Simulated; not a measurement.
# Ca4Si4Ge4, a composed functional: a self-consistent calculation at fixed positions

Program: an electronic-structure code (development build), plane waves with its own PAW datasets. The cell is a known structure type with other elements put in, then strained and with its atoms displaced. It was generated, and needn't be a real material.

## Input

Lengths are in Å, energies in eV and positions fractional. Keys for the starting density, mixing and convergence are left out.

```yaml
crystal:
  lattice:
    - [4.09499, 0.016662, 0.003542]
    - [-2.033066, 3.536234, -0.004418]
    - [0.014515, -0.012528, 16.824059]
  atoms:
    - { symbol: Ca, position: [0.966929, 0.962777, 0.245158] }
    - { symbol: Ca, position: [0.040626, 0.046994, 0.750245] }
    - { symbol: Si, position: [0.326045, 0.648267, 0.145415] }
    - { symbol: Si, position: [0.679769, 0.312526, 0.651285] }
    - { symbol: Si, position: [0.391709, 0.730747, 0.344357] }
    - { symbol: Si, position: [0.569523, 0.291719, 0.854499] }
    - { symbol: Ge, position: [0.305366, 0.661452, 0.615588] }
    - { symbol: Ge, position: [0.709121, 0.348822, 0.121369] }
    - { symbol: Ge, position: [0.314098, 0.614892, 0.886301] }
    - { symbol: Ge, position: [0.680265, 0.295231, 0.393052] }
    - { symbol: Ca, position: [0.031965, 0.042883, 0.998358] }
    - { symbol: Ca, position: [0.003716, 0.970705, 0.496755] }
kpoints:
  mp_grid: { grid: [5, 5, 1], shift: [0.5, 0.5, 0.5] }
magnetization:
  spin_polarized: false
scf:
  occupations: { method: fermi_dirac }
  lower_state_search: "off"
hamiltonian:
  pseudopotentials: { kind: paw }
  xc:
    exchange: { pbe: { weight: 1.0, kappa: 0.795, mu: 0.1078 } }
    correlation: lyp
basis:
  ecutwfc: 420
```

## Result

- Free energy: -26574.6721 eV per cell, -2214.5560 eV per atom (its zero depends on the PAW datasets)
- Energy extrapolated to zero smearing: -26574.5774 eV per cell
- Valence electrons: 112
- k-points at the start of the run: 13
- Spin: not polarised

Electrons near each atom are the smooth valence density's integral over a sphere (radii in Å: Ca 1.40, Si 1.40, Ge 1.40). The spheres may overlap, only waves up to 11 Å⁻¹ are summed, and the values aren't ionic charges.

| Atom | Electrons |
|---|---|
| Ca 1 | 8.69 |
| Ca 2 | 8.70 |
| Si 3 | 3.53 |
| Si 4 | 3.44 |
| Si 5 | 3.51 |
| Si 6 | 3.62 |
| Ge 7 | 13.18 |
| Ge 8 | 13.25 |
| Ge 9 | 13.30 |
| Ge 10 | 13.20 |
| Ca 11 | 8.55 |
| Ca 12 | 8.51 |

Long-wave Fourier components of the smooth valence density, as its integral over the cell times exp(-iG·r), in electrons:

| h k l | d, Å | Re | Im |
|---|---|---|---|
| 0 0 1 | 16.824 | -0.08 | -0.07 |
| 0 0 2 | 8.412 | 2.84 | -0.36 |
| 0 0 3 | 5.608 | -2.97 | -0.01 |
| 0 0 4 | 4.206 | -21.7 | 6.00 |
| 1 0 0 | 3.558 | 5.88 | -1.94 |
| 0 1 0 | 3.545 | -0.20 | -3.90 |
| 1 -1 0 | 3.533 | -2.28 | 2.49 |
| 1 0 1 | 3.482 | 26.2 | -2.58 |
| 1 0 -1 | 3.481 | -24.2 | -1.16 |
| 0 1 -1 | 3.469 | 10.3 | 0.17 |
| 0 1 1 | 3.467 | -18.8 | -5.62 |
| 1 -1 1 | 3.459 | -13.4 | 5.72 |
| 1 -1 -1 | 3.456 | 22.5 | -0.69 |
| 0 0 5 | 3.365 | 1.98 | -0.75 |

This state isn't known to be the ground state.
